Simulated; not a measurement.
# CsHgCl3, LDA with spin-orbit coupling: a self-consistent calculation at fixed positions

Program: an electronic-structure code (development build), plane waves with its own PAW datasets. The cell is strained, with displaced atoms. It was generated, and needn't be a real material.

## Input

Lengths are in Å, energies in eV and positions fractional. Keys for the starting density, mixing and convergence are left out.

```yaml
crystal:
  lattice:
    - [5.477161, -0.022091, -0.010856]
    - [-0.022091, 5.386534, -0.103828]
    - [-0.010856, -0.103828, 5.385376]
  atoms:
    - { symbol: Cs, position: [0.984542, 0.059417, 0.032783] }
    - { symbol: Hg, position: [0.501002, 0.50861, 0.48361] }
    - { symbol: Cl, position: [0.002399, 0.504872, 0.483887] }
    - { symbol: Cl, position: [0.501624, 0.002875, 0.520064] }
    - { symbol: Cl, position: [0.519697, 0.517343, 0.025799] }
kpoints:
  mp_grid: { grid: [4, 4, 4], shift: [0.5, 0.5, 0.0] }
magnetization:
  noncollinear: true
  spin_orbit: true
scf:
  occupations: { method: fermi_dirac }
hamiltonian:
  pseudopotentials: { kind: paw_fr }
  xc: lda
basis:
  ecutwfc: 420
```

## Result

- Free energy: -22208.2826 eV per cell, -4441.6565 eV per atom (its zero depends on the PAW datasets)
- Energy extrapolated to zero smearing: -22208.2733 eV per cell
- Valence electrons: 50
- k-points at the start of the run: 32
- Spin: spinor wavefunctions, with every site's spin moment under 0.01 μB

Electrons near each atom are the smooth valence density's integral over a sphere (radii in Å: Cs 1.40, Hg 1.40, Cl 1.28). The spheres may overlap, only waves up to 11 Å⁻¹ are summed, and the values aren't ionic charges.

| Atom | Electrons |
|---|---|
| Cs 1 | 6.66 |
| Hg 2 | 18.42 |
| Cl 3 | 6.12 |
| Cl 4 | 6.12 |
| Cl 5 | 6.15 |

Long-wave Fourier components of the smooth valence density, as its integral over the cell times exp(-iG·r), in electrons:

| h k l | d, Å | Re | Im |
|---|---|---|---|
| 1 0 0 | 5.477 | -16.5 | 1.39 |
| 0 1 0 | 5.383 | -16.8 | -0.63 |
| 0 0 1 | 5.382 | -16.5 | -3.78 |
| 0 1 -1 | 3.882 | 14.3 | -4.44 |
| 1 -1 0 | 3.855 | 13.9 | 2.55 |
| 1 0 -1 | 3.847 | 14.2 | 0.62 |
| 1 0 1 | 3.831 | 14.5 | 1.22 |
| 1 1 0 | 3.824 | 14.1 | -2.80 |
| 0 1 1 | 3.735 | 13.7 | 0.55 |
| 1 -1 1 | 3.171 | 1.55 | -1.77 |
| 1 1 -1 | 3.163 | 1.70 | 1.44 |
| 1 -1 -1 | 3.098 | 0.59 | 3.41 |
| 1 1 1 | 3.073 | 0.58 | -3.74 |
| 2 0 0 | 2.739 | 22.8 | -0.56 |

This state isn't known to be the ground state.
